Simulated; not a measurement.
# S2Nd, r2SCAN with spin-orbit coupling: a self-consistent calculation at fixed positions

Program: an electronic-structure code (development build), plane waves with its own PAW datasets. The cell is a crystal's, with a point defect. It was generated, and needn't be a real material.

## Input

Lengths are in Å, energies in eV and positions fractional. Keys for the starting density, mixing and convergence are left out.

```yaml
crystal:
  lattice:
    - [-2.796379, -0.034901, 2.789444]
    - [2.823654, -0.02334, 2.816719]
    - [0.011562, 5.622255, -0.058241]
  atoms:
    - { symbol: S, position: [0.001457, 0.000604, 0.492699] }
    - { symbol: S, position: [0.492841, 0.491537, 9.8e-05] }
    - { symbol: Nd, position: [0.48799, 0.511572, 0.492486], spin: 3, spin_axis: [0.00206, 0.99994, -0.01036] }
kpoints:
  mp_grid: { grid: [5, 5, 3], shift: [0.0, 0.0, 0.0] }
magnetization:
  noncollinear: true
  spin_orbit: true
scf:
  occupations: { method: fermi_dirac }
hamiltonian:
  pseudopotentials: { kind: paw_fr }
  xc: r2scan
basis:
  ecutwfc: 500
```

## Result

- Free energy: -9144.7507 eV per cell, -3048.2502 eV per atom (its zero depends on the PAW datasets)
- Energy extrapolated to zero smearing: -9144.7212 eV per cell
- Valence electrons: 26
- k-points at the start of the run: 75
- Spin: spinor wavefunctions
- Total spin moment of the cell: about (0.0, 2.0, 0.0) μB

Electrons near each atom are the smooth valence density's integral over a sphere (radii in Å: S 1.32, Nd 1.40). The spheres may overlap, only waves up to 11 Å⁻¹ are summed, and the values aren't ionic charges. The spin moments are the program's own, under a smooth weight round each atom that overlaps its neighbours', so an atom can show some of a neighbour's spin and they needn't add up to the total.

| Atom | Electrons | Spin moment (x, y, z), μB |
|---|---|---|
| S 1 | 5.40 | 0.00, -0.13, 0.00 |
| S 2 | 5.08 | 0.00, -0.61, 0.01 |
| Nd 3 | 11.45 | 0.01, 2.85, -0.03 |

Long-wave Fourier components of the smooth valence density, as its integral over the cell times exp(-iG·r), in electrons:

| h k l | d, Å | Re | Im |
|---|---|---|---|
| 0 0 1 | 5.621 | -10.7 | -0.74 |
| 0 1 0 | 3.988 | -8.50 | 0.42 |
| 1 0 0 | 3.949 | -8.44 | -0.86 |
| 0 1 -1 | 3.271 | 1.14 | -0.89 |
| 1 0 -1 | 3.259 | 1.19 | 0.24 |
| 0 1 1 | 3.235 | 1.20 | -0.46 |
| 1 0 1 | 3.205 | 1.17 | 0.65 |
| 0 0 2 | 2.811 | 10.6 | 0.78 |
| 1 -1 0 | 2.810 | 10.7 | 0.84 |
| 1 1 0 | 2.803 | 10.7 | 0.21 |
| 1 1 -1 | 2.529 | -5.19 | 0.52 |
| 1 -1 -1 | 2.518 | -5.13 | -0.42 |
| 1 -1 1 | 2.509 | -5.04 | -1.07 |
| 1 1 1 | 2.488 | -5.05 | -0.14 |

This state isn't known to be the ground state. An open f shell has many self-consistent states, and a run often ends in a higher one.
